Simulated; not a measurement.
# Ga2Hf2Se8, a composed functional: a self-consistent calculation at fixed positions

Program: an electronic-structure code (development build), plane waves with its own PAW datasets. The cell is a known structure type with other elements put in, then strained and with its atoms displaced. It was generated, and needn't be a real material.

## Input

Lengths are in Å, energies in eV and positions fractional. Keys for the starting density, mixing and convergence are left out.

```yaml
crystal:
  lattice:
    - [-0.020768, 6.024062, 0.046181]
    - [6.212692, -0.020768, -0.012104]
    - [3.109029, 2.951796, -6.354531]
  atoms:
    - { symbol: Ga, position: [0.027022, 0.018697, 0.988361] }
    - { symbol: Ga, position: [0.748076, 0.265266, 0.505301] }
    - { symbol: Hf, position: [0.498126, 0.514982, 0.995645] }
    - { symbol: Hf, position: [0.253033, 0.744762, 0.499051] }
    - { symbol: Se, position: [0.280569, 0.359817, 0.813339] }
    - { symbol: Se, position: [0.061615, 0.14028, 0.349539] }
    - { symbol: Se, position: [0.918515, 0.834019, 0.82633] }
    - { symbol: Se, position: [0.582297, 0.497344, 0.340156] }
    - { symbol: Se, position: [0.471004, 0.90588, 0.667902] }
    - { symbol: Se, position: [0.640227, 0.110563, 0.160373] }
    - { symbol: Se, position: [0.8384, 0.44218, 0.661411] }
    - { symbol: Se, position: [0.184939, 0.72747, 0.163443] }
kpoints:
  mp_grid: { grid: [4, 3, 3], shift: [0.5, 0.5, 0.0] }
magnetization:
  spin_polarized: false
scf:
  occupations: { method: fermi_dirac }
  lower_state_search: "off"
hamiltonian:
  pseudopotentials: { kind: paw }
  xc:
    exchange: { pbe: { weight: 1.0, kappa: 1.23, mu: 0.2108 } }
    correlation: lyp
basis:
  ecutwfc: 420
```

## Result

- Free energy: -82725.7932 eV per cell, -6893.8161 eV per atom (its zero depends on the PAW datasets)
- Energy extrapolated to zero smearing: -82725.7010 eV per cell
- Valence electrons: 206
- k-points at the start of the run: 18
- Spin: not polarised

Electrons near each atom are the smooth valence density's integral over a sphere (radii in Å: Ga 1.40, Hf 1.40, Se 1.40). The spheres may overlap, only waves up to 11 Å⁻¹ are summed, and the values aren't ionic charges.

| Atom | Electrons |
|---|---|
| Ga 1 | 12.71 |
| Ga 2 | 13.26 |
| Hf 3 | 23.99 |
| Hf 4 | 23.99 |
| Se 5 | 15.40 |
| Se 6 | 15.27 |
| Se 7 | 15.25 |
| Se 8 | 15.45 |
| Se 9 | 15.28 |
| Se 10 | 15.18 |
| Se 11 | 15.41 |
| Se 12 | 15.33 |

Long-wave Fourier components of the smooth valence density, as its integral over the cell times exp(-iG·r), in electrons:

| h k l | d, Å | Re | Im |
|---|---|---|---|
| 0 0 1 | 6.371 | -3.57 | 4.22 |
| 0 1 1 | 5.593 | -8.85 | -7.02 |
| 0 1 0 | 5.576 | -12.7 | 10.0 |
| 1 0 0 | 5.479 | -11.3 | -11.2 |
| 1 0 1 | 5.413 | -8.15 | 5.63 |
| 1 -1 0 | 4.339 | -2.39 | -2.99 |
| 1 1 1 | 4.310 | -0.59 | -0.30 |
| 1 -1 -1 | 3.610 | 52.5 | -2.86 |
| 1 1 0 | 3.584 | 63.6 | -2.78 |
| 1 -1 1 | 3.563 | 53.7 | 6.84 |
| 1 1 2 | 3.556 | 56.1 | -0.81 |
| 0 1 2 | 3.513 | 2.14 | 0.74 |
| 0 1 -1 | 3.500 | 5.50 | 3.83 |
| 1 0 -1 | 3.497 | -3.37 | -4.69 |

This state isn't known to be the ground state.
